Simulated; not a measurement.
# Tb2O2Br2, r2SCAN with spin-orbit coupling: a self-consistent calculation at fixed positions

Program: an electronic-structure code (development build), plane waves with its own PAW datasets. The cell is a known structure type with other elements put in, at an estimated volume. It was generated, and needn't be a real material.

## Input

Lengths are in Å, energies in eV and positions fractional. Keys for the starting density, mixing and convergence are left out.

```yaml
crystal:
  lattice:
    - [4.071142, 0.0, 0.0]
    - [0.0, 4.071142, 0.0]
    - [0.0, 0.0, 7.663505]
  atoms:
    - { symbol: Tb, position: [0.0, 0.5, 0.16], spin: 6, spin_axis: [0.67139, 0.73646, -0.08283] }
    - { symbol: Tb, position: [0.5, 0.0, 0.84], spin: 6, spin_axis: [0.67139, 0.73646, -0.08283] }
    - { symbol: O, position: [0.0, 0.0, 0.0] }
    - { symbol: O, position: [0.5, 0.5, 0.0] }
    - { symbol: Br, position: [0.0, 0.5, 0.64] }
    - { symbol: Br, position: [0.5, 0.0, 0.36] }
kpoints:
  mp_grid: { grid: [5, 5, 3], shift: [0.5, 0.5, 0.5] }
magnetization:
  noncollinear: true
  spin_orbit: true
scf:
  occupations: { method: fermi_dirac, width: 0.0327 }
hamiltonian:
  pseudopotentials: { kind: paw_fr }
  xc: r2scan
basis:
  ecutwfc: 500
```

## Result

- Free energy: -26603.8887 eV per cell, -4433.9815 eV per atom (its zero depends on the PAW datasets)
- Energy extrapolated to zero smearing: -26603.8887 eV per cell
- Valence electrons: 64
- k-points at the start of the run: 38
- Spin: spinor wavefunctions
- Total spin moment of the cell: about (8.0, 8.8, -1.0) μB

Electrons near each atom are the smooth valence density's integral over a sphere (radii in Å: Tb 1.40, O 0.95, Br 1.40). The spheres may overlap, only waves up to 11 Å⁻¹ are summed, and the values aren't ionic charges. The spin moments are the program's own, under a smooth weight round each atom that overlaps its neighbours', so an atom can show some of a neighbour's spin and they needn't add up to the total.

| Atom | Electrons | Spin moment (x, y, z), μB |
|---|---|---|
| Tb 1 | 16.56 | 3.85, 4.23, -0.47 |
| Tb 2 | 16.56 | 3.85, 4.23, -0.47 |
| O 3 | 5.69 | 0.07, 0.08, -0.01 |
| O 4 | 5.69 | 0.07, 0.08, -0.01 |
| Br 5 | 6.13 | 0.00, 0.00, 0.00 |
| Br 6 | 6.13 | 0.00, 0.00, 0.00 |

Long-wave Fourier components of the smooth valence density, as its integral over the cell times exp(-iG·r), in electrons:

| h k l | d, Å | Re | Im |
|---|---|---|---|
| 0 0 1 | 7.663 | 22.2 | 0.00 |
| 0 0 2 | 3.832 | -2.50 | 0.00 |
| 0 1 1 | 3.595 | 0.00 | 15.9 |
| 0 1 -1 | 3.595 | 0.00 | -15.9 |
| 1 0 1 | 3.595 | 0.00 | -15.9 |
| 1 0 -1 | 3.595 | 0.00 | 15.9 |
| 1 1 0 | 2.879 | -18.6 | 0.00 |
| 1 -1 0 | 2.879 | -18.6 | 0.00 |
| 0 1 2 | 2.790 | 0.00 | 24.6 |
| 0 1 -2 | 2.790 | 0.00 | -24.6 |
| 1 0 2 | 2.790 | 0.00 | -24.6 |
| 1 0 -2 | 2.790 | 0.00 | 24.6 |
| 1 1 1 | 2.695 | 0.12 | 0.00 |
| 1 1 -1 | 2.695 | 0.11 | 0.00 |

This state isn't known to be the ground state. An open f shell has many self-consistent states, and a run often ends in a higher one.
